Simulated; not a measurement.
# Gd2Mo2C3, PBE: a self-consistent calculation at fixed positions

Program: an electronic-structure code (development build), plane waves with its own PAW datasets. The cell matches entry 8102897 of the Crystallography Open Database, at 0.960 times its volume per atom.

## Input

Lengths are in Å, energies in eV and positions fractional. Keys for the starting density, mixing and convergence are left out.

```yaml
crystal:
  lattice:
    - [5.85546269, 1.6562524, 0.0]
    - [5.85546269, -1.6562524, 0.0]
    - [2.22878543, 0.0, -5.22278661]
  atoms:
    - { symbol: Gd, position: [0.39147, 0.39147, 0.81937], spin: 7.0 }
    - { symbol: Gd, position: [0.60853, 0.60853, 0.18063], spin: 7.0 }
    - { symbol: Mo, position: [0.15766, 0.15766, 0.6741], spin: 2.0 }
    - { symbol: Mo, position: [0.84234, 0.84234, 0.3259], spin: 2.0 }
    - { symbol: C, position: [0.2512, 0.2512, 0.268], spin: 0.0 }
    - { symbol: C, position: [0.7488, 0.7488, 0.732], spin: 0.0 }
    - { symbol: C, position: [0.0, 0.0, 0.0], spin: 0.0 }
kpoints:
  mp_grid: { grid: [6, 6, 4], shift: [0.5, 0.5, 0.5] }
magnetization:
  spin_polarized: true
scf:
  occupations: { method: fermi_dirac }
hamiltonian:
  pseudopotentials: { kind: paw }
  xc: pbe
basis:
  ecutwfc: 420
```

## Result

- Free energy: -29331.4531 eV per cell, -4190.2076 eV per atom (its zero depends on the PAW datasets)
- Energy extrapolated to zero smearing: -29331.4118 eV per cell
- Valence electrons: 76
- k-points at the start of the run: 42
- Spin: collinear
- Total spin moment of the cell: about 14.0 μB

Electrons near each atom are the smooth valence density's integral over a sphere (radii in Å: Gd 1.40, Mo 1.40, C 1.06). The spheres may overlap, only waves up to 11 Å⁻¹ are summed, and the values aren't ionic charges. The spin moments are the program's own, from other spheres that don't overlap.

| Atom | Electrons | Spin moment, μB |
|---|---|---|
| Gd 1 | 15.94 | 6.83 |
| Gd 2 | 15.94 | 6.83 |
| Mo 3 | 13.17 | -0.04 |
| Mo 4 | 13.17 | -0.04 |
| C 5 | 3.99 | -0.03 |
| C 6 | 3.99 | -0.03 |
| C 7 | 3.92 | -0.04 |

Long-wave Fourier components of the smooth valence density, as its integral over the cell times exp(-iG·r), in electrons:

| h k l | d, Å | Re | Im |
|---|---|---|---|
| 1 1 0 | 5.386 | -6.49 | 0.00 |
| 0 0 1 | 5.223 | 4.72 | 0.00 |
| 1 1 1 | 4.810 | 3.24 | 0.00 |
| 1 1 -1 | 3.178 | 14.1 | 0.00 |
| 0 1 0 | 3.166 | -5.47 | 0.00 |
| 1 0 0 | 3.166 | -5.47 | 0.00 |
| 2 2 1 | 2.902 | -18.6 | 0.00 |
| 0 1 1 | 2.858 | 9.77 | 0.00 |
| 1 0 1 | 2.858 | 9.77 | 0.00 |
| 1 1 2 | 2.825 | -18.2 | 0.00 |
| 2 2 0 | 2.693 | -20.2 | 0.00 |
| 0 0 2 | 2.611 | -21.2 | 0.00 |
| 0 1 -1 | 2.579 | -23.2 | 0.00 |
| 1 0 -1 | 2.579 | -23.2 | 0.00 |

This state isn't known to be the ground state.
